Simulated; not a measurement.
# NH3, a composed functional: a self-consistent calculation at fixed positions

Program: an electronic-structure code (development build), plane waves with its own PAW datasets. The system is an isolated atom, molecule or cluster in a periodic box.

## Input

Lengths are in Å, energies in eV and positions fractional. Keys for the starting density, mixing and convergence are left out.

```yaml
crystal:
  lattice:
    - [9.866658, 0.0, 0.0]
    - [0.0, 9.3001, 0.0]
    - [0.0, 0.0, 9.889994]
  atoms:
    - { symbol: "N", position: [0.486828171, 0.458407373, 0.520123841] }
    - { symbol: H, position: [0.496927517, 0.483133681, 0.427282747] }
    - { symbol: H, position: [0.428293345, 0.545615225, 0.572717253] }
    - { symbol: H, position: [0.571706655, 0.454384775, 0.569697121] }
kpoints:
  mp_grid: { grid: [1, 1, 1], shift: [0.0, 0.0, 0.0] }
magnetization:
  spin_polarized: false
scf:
  occupations: { method: fermi_dirac }
  lower_state_search: "off"
hamiltonian:
  pseudopotentials: { kind: paw }
  xc: { exchange: slater, correlation: lyp }
basis:
  ecutwfc: 420
```

## Result

- Free energy: -412.8080 eV per cell, -103.2020 eV per atom (its zero depends on the PAW datasets)
- Energy extrapolated to zero smearing: -412.8080 eV per cell
- Valence electrons: 8
- k-points at the start of the run: 1
- Spin: not polarised

Electrons near each atom are the smooth valence density's integral over a sphere (radii in Å: N 1.02, H 0.66). The spheres may overlap, only waves up to 11 Å⁻¹ are summed, and the values aren't ionic charges.

| Atom | Electrons |
|---|---|
| N 1 | 5.42 |
| H 2 | 1.07 |
| H 3 | 0.77 |
| H 4 | 1.03 |

Long-wave Fourier components of the smooth valence density, as its integral over the cell times exp(-iG·r), in electrons:

| h k l | d, Å | Re | Im |
|---|---|---|---|
| 0 0 1 | 9.890 | -7.41 | 1.01 |
| 1 0 0 | 9.867 | -7.48 | -0.49 |
| 0 1 0 | 9.300 | -7.32 | -1.49 |
| 1 0 1 | 6.985 | 7.01 | -0.45 |
| 1 0 -1 | 6.985 | 6.88 | 1.36 |
| 0 1 1 | 6.775 | 6.93 | 0.49 |
| 0 1 -1 | 6.775 | 6.64 | 2.32 |
| 1 1 0 | 6.768 | 6.86 | 1.84 |
| 1 -1 0 | 6.768 | 6.86 | -0.98 |
| 1 1 1 | 5.585 | -6.56 | -0.88 |
| 1 1 -1 | 5.585 | -6.16 | -2.60 |
| 1 -1 1 | 5.585 | -6.30 | 1.70 |
| 1 -1 -1 | 5.585 | -6.46 | 0.15 |
| 0 0 2 | 4.945 | 5.90 | -1.71 |

This state isn't known to be the ground state.
